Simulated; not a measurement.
# Ni2Ag2O4, r2SCAN +U: a self-consistent calculation at fixed positions

Program: an electronic-structure code (development build), plane waves with its own PAW datasets. The cell is strained, with displaced atoms. It was generated, and needn't be a real material.

## Input

Lengths are in Å, energies in eV and positions fractional. Keys for the starting density, mixing and convergence are left out.

```yaml
crystal:
  lattice:
    - [4.363301, 2.455752, 0.037864]
    - [-1.461733, 2.468395, -0.028843]
    - [1.523924, 0.789318, 6.214078]
  atoms:
    - { symbol: Ni, position: [0.990375, 0.53893, 0.487942], spin: 2.0 }
    - { symbol: Ni, position: [0.497387, 0.971107, 0.496282], spin: 2.0 }
    - { symbol: Ag, position: [0.027795, 0.053949, 0.957828] }
    - { symbol: Ag, position: [0.505077, 0.511192, 0.998032] }
    - { symbol: O, position: [0.406114, 0.524255, 0.342796] }
    - { symbol: O, position: [0.861284, 0.012896, 0.350789] }
    - { symbol: O, position: [0.121706, 0.993777, 0.642336] }
    - { symbol: O, position: [0.607647, 0.550586, 0.675356] }
kpoints:
  mp_grid: { grid: [4, 6, 3], shift: [0.5, 0.5, 0.5] }
magnetization:
  spin_polarized: true
scf:
  occupations: { method: fermi_dirac }
hamiltonian:
  pseudopotentials: { kind: paw }
  xc: r2scan
  hubbard:
    projectors: all-electron-ortho-atomic
    sites: [{ species: Ni, l: d, u_eff: 1.14 }]
basis:
  ecutwfc: 500
```

## Result

- Free energy: -29166.8280 eV per cell, -3645.8535 eV per atom (its zero depends on the PAW datasets)
- Energy extrapolated to zero smearing: -29166.7877 eV per cell
- Valence electrons: 98
- k-points at the start of the run: 36
- Spin: collinear
- Total spin moment of the cell: about 2.0 μB

Electrons near each atom are the smooth valence density's integral over a sphere (radii in Å: Ni 1.38, Ag 1.40, O 0.95). The spheres may overlap, only waves up to 11 Å⁻¹ are summed, and the values aren't ionic charges. The spin moments are the program's own, from other spheres that don't overlap.

| Atom | Electrons | Spin moment, μB |
|---|---|---|
| Ni 1 | 18.52 | 1.14 |
| Ni 2 | 19.10 | 0.74 |
| Ag 3 | 18.18 | -0.02 |
| Ag 4 | 18.20 | -0.02 |
| O 5 | 5.76 | 0.03 |
| O 6 | 5.73 | -0.04 |
| O 7 | 5.78 | -0.05 |
| O 8 | 5.72 | 0.04 |

Long-wave Fourier components of the smooth valence density, as its integral over the cell times exp(-iG·r), in electrons:

| h k l | d, Å | Re | Im |
|---|---|---|---|
| 0 0 1 | 6.200 | -12.1 | 3.20 |
| 1 0 0 | 4.816 | -1.58 | -0.78 |
| 1 0 1 | 4.435 | 0.65 | 0.43 |
| 1 0 -1 | 3.382 | -2.06 | -5.26 |
| 0 0 2 | 3.100 | 44.3 | 9.96 |
| 1 0 2 | 3.007 | -0.77 | 4.41 |
| 0 1 0 | 2.868 | -0.28 | 4.21 |
| 0 1 -1 | 2.622 | -2.36 | -12.0 |
| 0 1 1 | 2.584 | -1.81 | -5.79 |
| 2 0 1 | 2.485 | 8.87 | -4.45 |
| 1 -1 0 | 2.481 | 9.08 | 2.13 |
| 1 1 0 | 2.447 | 7.11 | -7.80 |
| 1 -1 1 | 2.440 | 45.1 | 7.90 |
| 2 0 0 | 2.408 | 45.7 | -2.64 |

This state isn't known to be the ground state.
